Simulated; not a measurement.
# NW, PBE: a self-consistent calculation at fixed positions

Program: an electronic-structure code (development build), plane waves with its own PAW datasets. The cell matches entry 1539264 of the Crystallography Open Database, at 0.981 times its volume per atom.

## Input

Lengths are in Å, energies in eV and positions fractional. Keys for the starting density, mixing and convergence are left out.

```yaml
crystal:
  lattice:
    - [1.435973, 2.487176, 0.0]
    - [-1.435973, 2.487176, 0.0]
    - [0.0, 0.0, 2.812322]
  atoms:
    - { symbol: "N", position: [0.0, 0.0, 0.0] }
    - { symbol: W, position: [0.3333, 0.3334, 0.5] }
kpoints:
  mp_grid: { grid: [7, 7, 6], shift: [0.0, 0.0, 0.0] }
magnetization:
  spin_polarized: false
scf:
  occupations: { method: fermi_dirac }
  lower_state_search: "off"
hamiltonian:
  pseudopotentials: { kind: paw }
  xc: pbe
basis:
  ecutwfc: 420
```

## Result

- Free energy: -10768.9358 eV per cell, -5384.4679 eV per atom (its zero depends on the PAW datasets)
- Energy extrapolated to zero smearing: -10768.9144 eV per cell
- Valence electrons: 19
- k-points at the start of the run: 64
- Spin: not polarised

Electrons near each atom are the smooth valence density's integral over a sphere (radii in Å: N 1.02, W 1.40). The spheres may overlap, only waves up to 11 Å⁻¹ are summed, and the values aren't ionic charges.

| Atom | Electrons |
|---|---|
| N 1 | 5.11 |
| W 2 | 13.03 |

Long-wave Fourier components of the smooth valence density, as its integral over the cell times exp(-iG·r), in electrons:

| h k l | d, Å | Re | Im |
|---|---|---|---|
| 0 0 1 | 2.812 | -3.72 | 0.00 |
| 0 1 0 | 2.487 | -0.08 | -4.91 |
| 1 0 0 | 2.487 | -0.07 | -4.92 |
| 1 1 0 | 2.487 | -0.07 | 4.92 |
| 0 1 1 | 1.863 | 3.51 | 2.88 |
| 0 1 -1 | 1.863 | 3.51 | 2.88 |
| 1 0 1 | 1.863 | 3.51 | 2.88 |
| 1 0 -1 | 1.863 | 3.51 | 2.88 |
| 1 1 1 | 1.863 | 3.51 | -2.88 |
| 1 1 -1 | 1.863 | 3.51 | -2.88 |
| 1 2 0 | 1.436 | 2.46 | 0.00 |
| 1 -1 0 | 1.436 | 2.46 | 0.00 |
| 2 1 0 | 1.436 | 2.46 | 0.00 |
| 0 0 2 | 1.406 | 2.39 | 0.00 |

This state isn't known to be the ground state.
